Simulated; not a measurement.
# In4S4, PBE: a self-consistent calculation at fixed positions

Program: an electronic-structure code (development build), plane waves with its own PAW datasets. The cell is a known structure type with other elements put in, at an estimated volume. It was generated, and needn't be a real material.

## Input

Lengths are in Å, energies in eV and positions fractional. Keys for the starting density, mixing and convergence are left out.

```yaml
crystal:
  lattice:
    - [11.024843, 0.0, 0.0]
    - [0.0, 3.851289, 0.0]
    - [0.0, 0.0, 4.539019]
  atoms:
    - { symbol: In, position: [0.375, 0.25, 0.167] }
    - { symbol: In, position: [0.125, 0.75, 0.667] }
    - { symbol: In, position: [0.875, 0.25, 0.333] }
    - { symbol: In, position: [0.625, 0.75, 0.833] }
    - { symbol: S, position: [0.139, 0.25, 0.111] }
    - { symbol: S, position: [0.361, 0.75, 0.611] }
    - { symbol: S, position: [0.639, 0.25, 0.389] }
    - { symbol: S, position: [0.861, 0.75, 0.889] }
kpoints:
  mp_grid: { grid: [2, 5, 4], shift: [0.0, 0.0, 0.0] }
magnetization:
  spin_polarized: false
scf:
  occupations: { method: fermi_dirac }
  lower_state_search: "off"
hamiltonian:
  pseudopotentials: { kind: paw }
  xc: pbe
basis:
  ecutwfc: 420
```

## Result

- Free energy: -26001.7628 eV per cell, -3250.2203 eV per atom (its zero depends on the PAW datasets)
- Energy extrapolated to zero smearing: -26001.6702 eV per cell
- Valence electrons: 76
- k-points at the start of the run: 18
- Spin: not polarised

Electrons near each atom are the smooth valence density's integral over a sphere (radii in Å: In 1.40, S 1.32). The spheres may overlap, only waves up to 11 Å⁻¹ are summed, and the values aren't ionic charges.

| Atom | Electrons |
|---|---|
| In 1 | 11.28 |
| In 2 | 11.28 |
| In 3 | 11.28 |
| In 4 | 11.28 |
| S 5 | 5.21 |
| S 6 | 5.21 |
| S 7 | 5.21 |
| S 8 | 5.21 |

Long-wave Fourier components of the smooth valence density, as the integral over the cell of the density times exp(-iG·r), in electrons:

| h k l | d, Å | Re | Im |
|---|---|---|---|
| 2 0 0 | 5.512 | -3.28 | 0.00 |
| 1 0 1 | 4.197 | -5.48 | 0.00 |
| 1 0 -1 | 4.197 | -5.48 | 0.00 |
| 2 0 1 | 3.504 | 21.0 | 0.00 |
| 2 0 -1 | 3.504 | -21.0 | 0.00 |
| 2 1 0 | 3.157 | 20.2 | 0.00 |
| 2 -1 0 | 3.157 | -20.2 | 0.00 |
| 0 1 1 | 2.937 | -32.0 | 0.00 |
| 0 1 -1 | 2.937 | 32.0 | 0.00 |
| 3 0 1 | 2.856 | 3.71 | 0.00 |
| 3 0 -1 | 2.856 | 3.71 | 0.00 |
| 1 1 1 | 2.838 | -15.7 | 0.00 |
| 1 1 -1 | 2.838 | -15.7 | 0.00 |
| 1 -1 1 | 2.838 | 15.7 | 0.00 |

This state isn't known to be the ground state.
